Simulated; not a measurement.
# Ti4C2S2, PBE: a self-consistent calculation at fixed positions

Program: an electronic-structure code (development build), plane waves with its own PAW datasets. The cell is strained, with displaced atoms. It was generated, and needn't be a real material.

## Input

Lengths are in Å, energies in eV and positions fractional. Keys for the starting density, mixing and convergence are left out.

```yaml
crystal:
  lattice:
    - [1.631336, 2.77812, -0.046741]
    - [-1.623758, 2.773745, -0.127869]
    - [0.283065, -0.351739, 11.184687]
  atoms:
    - { symbol: Ti, position: [0.322204, 0.335314, 0.087969] }
    - { symbol: Ti, position: [0.576401, 0.693602, 0.615843] }
    - { symbol: Ti, position: [0.319322, 0.243241, 0.403456] }
    - { symbol: Ti, position: [0.657566, 0.686277, 0.901838] }
    - { symbol: C, position: [0.008694, 0.032582, 0.99147] }
    - { symbol: C, position: [0.009468, 0.055342, 0.526985] }
    - { symbol: S, position: [0.69572, 0.663823, 0.273167] }
    - { symbol: S, position: [0.399177, 0.241046, 0.776751] }
kpoints:
  mp_grid: { grid: [6, 6, 2], shift: [0.0, 0.5, 0.0] }
magnetization:
  spin_polarized: false
scf:
  occupations: { method: fermi_dirac, width: 0.0274 }
  lower_state_search: "off"
hamiltonian:
  pseudopotentials: { kind: paw }
  xc: pbe
basis:
  ecutwfc: 420
```

## Result

- Free energy: -12311.3194 eV per cell, -1538.9149 eV per atom (its zero depends on the PAW datasets)
- Energy extrapolated to zero smearing: -12311.3164 eV per cell
- Valence electrons: 68
- k-points at the start of the run: 36
- Spin: not polarised

Electrons near each atom are the smooth valence density's integral over a sphere (radii in Å: Ti 1.40, C 1.06, S 1.32). The spheres may overlap, only waves up to 11 Å⁻¹ are summed, and the values aren't ionic charges.

| Atom | Electrons |
|---|---|
| Ti 1 | 11.25 |
| Ti 2 | 11.51 |
| Ti 3 | 11.47 |
| Ti 4 | 11.81 |
| C 5 | 4.01 |
| C 6 | 3.95 |
| S 7 | 5.67 |
| S 8 | 5.81 |

Long-wave Fourier components of the smooth valence density, as its integral over the cell times exp(-iG·r), in electrons:

| h k l | d, Å | Re | Im |
|---|---|---|---|
| 0 0 1 | 11.158 | 1.32 | 2.55 |
| 0 0 2 | 5.579 | 10.5 | 2.12 |
| 0 0 3 | 3.719 | 4.07 | 0.46 |
| 1 0 0 | 2.811 | -14.1 | -2.92 |
| 0 1 0 | 2.799 | -4.93 | -1.54 |
| 0 0 4 | 2.789 | -13.6 | -2.12 |
| 1 1 0 | 2.772 | -13.5 | -5.71 |
| 0 1 -1 | 2.764 | 7.19 | 0.29 |
| 1 0 1 | 2.733 | -7.49 | -1.89 |
| 1 1 -1 | 2.731 | -9.25 | 0.74 |
| 1 0 -1 | 2.719 | 9.70 | 5.20 |
| 0 1 1 | 2.668 | -13.6 | 0.86 |
| 1 1 1 | 2.651 | 8.48 | 6.92 |
| 0 1 -2 | 2.580 | 0.71 | -5.25 |

This state isn't known to be the ground state.
